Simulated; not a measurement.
# Ni5Yb, PBEsol with spin-orbit coupling: a self-consistent calculation at fixed positions

Program: an electronic-structure code (development build), plane waves with its own PAW datasets. The cell is strained, with displaced atoms. It was generated, and needn't be a real material.

## Input

Lengths are in Å, energies in eV and positions fractional. Keys for the starting density, mixing and convergence are left out.

```yaml
crystal:
  lattice:
    - [4.797353, 0.06793, 0.022944]
    - [-2.339848, 4.110447, -9.7e-05]
    - [0.018755, 0.010737, 4.098106]
  atoms:
    - { symbol: Ni, position: [0.429324, 0.971775, 0.497471] }
    - { symbol: Ni, position: [0.48419, 0.48227, 0.466124] }
    - { symbol: Ni, position: [0.042825, 0.521858, 0.454873] }
    - { symbol: Yb, position: [0.019512, 0.031436, 0.061283] }
    - { symbol: Ni, position: [0.327407, 0.650883, 0.012242] }
    - { symbol: Ni, position: [0.661389, 0.268257, 0.033561] }
kpoints:
  mp_grid: { grid: [4, 4, 5], shift: [0.5, 0.5, 0.0] }
magnetization:
  noncollinear: true
  spin_orbit: true
scf:
  occupations: { method: fermi_dirac }
hamiltonian:
  pseudopotentials: { kind: paw_fr }
  xc: pbesol
basis:
  ecutwfc: 420
```

## Result

- Free energy: -42718.0932 eV per cell, -7119.6822 eV per atom (its zero depends on the PAW datasets)
- Energy extrapolated to zero smearing: -42717.8604 eV per cell
- Valence electrons: 114
- k-points at the start of the run: 40
- Spin: spinor wavefunctions, with every site's spin moment under 0.01 μB

Electrons near each atom are the smooth valence density's integral over a sphere (radii in Å: Ni 1.38, Yb 1.40). The spheres may overlap, only waves up to 11 Å⁻¹ are summed, and the values aren't ionic charges.

| Atom | Electrons |
|---|---|
| Ni 1 | 18.16 |
| Ni 2 | 17.95 |
| Ni 3 | 18.23 |
| Yb 4 | 22.24 |
| Ni 5 | 18.03 |
| Ni 6 | 17.86 |

Long-wave Fourier components of the smooth valence density, as its integral over the cell times exp(-iG·r), in electrons:

| h k l | d, Å | Re | Im |
|---|---|---|---|
| 1 0 0 | 4.203 | -10.7 | -15.2 |
| 0 1 0 | 4.143 | -7.33 | -3.47 |
| 1 -1 0 | 4.101 | -14.5 | 3.42 |
| 0 0 1 | 4.098 | 3.00 | -19.4 |
| 1 0 1 | 2.950 | 13.8 | 3.36 |
| 0 1 1 | 2.921 | 15.0 | -6.46 |
| 1 0 -1 | 2.918 | 15.0 | 12.6 |
| 1 -1 1 | 2.906 | 11.2 | 4.66 |
| 0 1 -1 | 2.906 | 20.8 | -9.09 |
| 1 -1 -1 | 2.891 | 11.1 | 9.15 |
| 1 1 0 | 2.423 | 27.1 | 2.68 |
| 2 -1 0 | 2.398 | 23.2 | 6.45 |
| 1 -2 0 | 2.365 | 21.6 | -6.09 |
| 2 0 0 | 2.101 | 27.9 | 1.18 |

This state isn't known to be the ground state.
